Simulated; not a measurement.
# SmCu5, PBE: a self-consistent calculation at fixed positions

Program: an electronic-structure code (development build), plane waves with its own PAW datasets. The cell is strained, with displaced atoms. It was generated, and needn't be a real material.

## Input

Lengths are in Å, energies in eV and positions fractional. Keys for the starting density, mixing and convergence are left out.

```yaml
crystal:
  lattice:
    - [2.458154, 4.285328, 0.01088]
    - [-2.480525, 4.298244, 0.006432]
    - [0.003594, 0.008074, 3.975925]
  atoms:
    - { symbol: Sm, position: [0.009357, 0.967539, 0.959555] }
    - { symbol: Cu, position: [0.31528, 0.334111, 0.990704] }
    - { symbol: Cu, position: [0.679946, 0.671586, 0.012433] }
    - { symbol: Cu, position: [0.47977, 0.500621, 0.523731] }
    - { symbol: Cu, position: [0.534964, 0.993026, 0.478724] }
    - { symbol: Cu, position: [0.959083, 0.536067, 0.552432] }
kpoints:
  mp_grid: { grid: [4, 4, 5], shift: [0.0, 0.5, 0.5] }
magnetization:
  spin_polarized: false
scf:
  occupations: { method: fermi_dirac }
  lower_state_search: "off"
hamiltonian:
  pseudopotentials: { kind: paw }
  xc: pbe
basis:
  ecutwfc: 420
```

## Result

- Free energy: -41365.7578 eV per cell, -6894.2930 eV per atom (its zero depends on the PAW datasets)
- Energy extrapolated to zero smearing: -41365.3220 eV per cell
- Valence electrons: 111
- k-points at the start of the run: 40
- Spin: not polarised

Electrons near each atom are the smooth valence density's integral over a sphere (radii in Å: Sm 1.40, Cu 1.40). The spheres may overlap, only waves up to 11 Å⁻¹ are summed, and the values aren't ionic charges.

| Atom | Electrons |
|---|---|
| Sm 1 | 13.81 |
| Cu 2 | 18.90 |
| Cu 3 | 19.06 |
| Cu 4 | 18.87 |
| Cu 5 | 18.98 |
| Cu 6 | 19.11 |

Long-wave Fourier components of the smooth valence density, as its integral over the cell times exp(-iG·r), in electrons:

| h k l | d, Å | Re | Im |
|---|---|---|---|
| 1 1 0 | 4.292 | -24.7 | 6.18 |
| 0 1 0 | 4.290 | -21.1 | 7.14 |
| 1 0 0 | 4.271 | -18.8 | 4.85 |
| 0 0 1 | 3.976 | -4.45 | 7.93 |
| 1 1 1 | 2.923 | 2.91 | -0.97 |
| 0 1 1 | 2.917 | 7.52 | -8.29 |
| 0 1 -1 | 2.916 | 6.89 | 4.57 |
| 1 0 1 | 2.915 | 12.6 | 1.08 |
| 1 1 -1 | 2.911 | 6.23 | -4.21 |
| 1 0 -1 | 2.905 | 9.73 | -11.9 |
| 1 2 0 | 2.481 | 19.4 | -0.58 |
| 2 1 0 | 2.470 | 19.4 | -11.1 |
| 1 -1 0 | 2.469 | 21.6 | -1.90 |
| 2 2 0 | 2.146 | 33.1 | 1.20 |

This state isn't known to be the ground state.
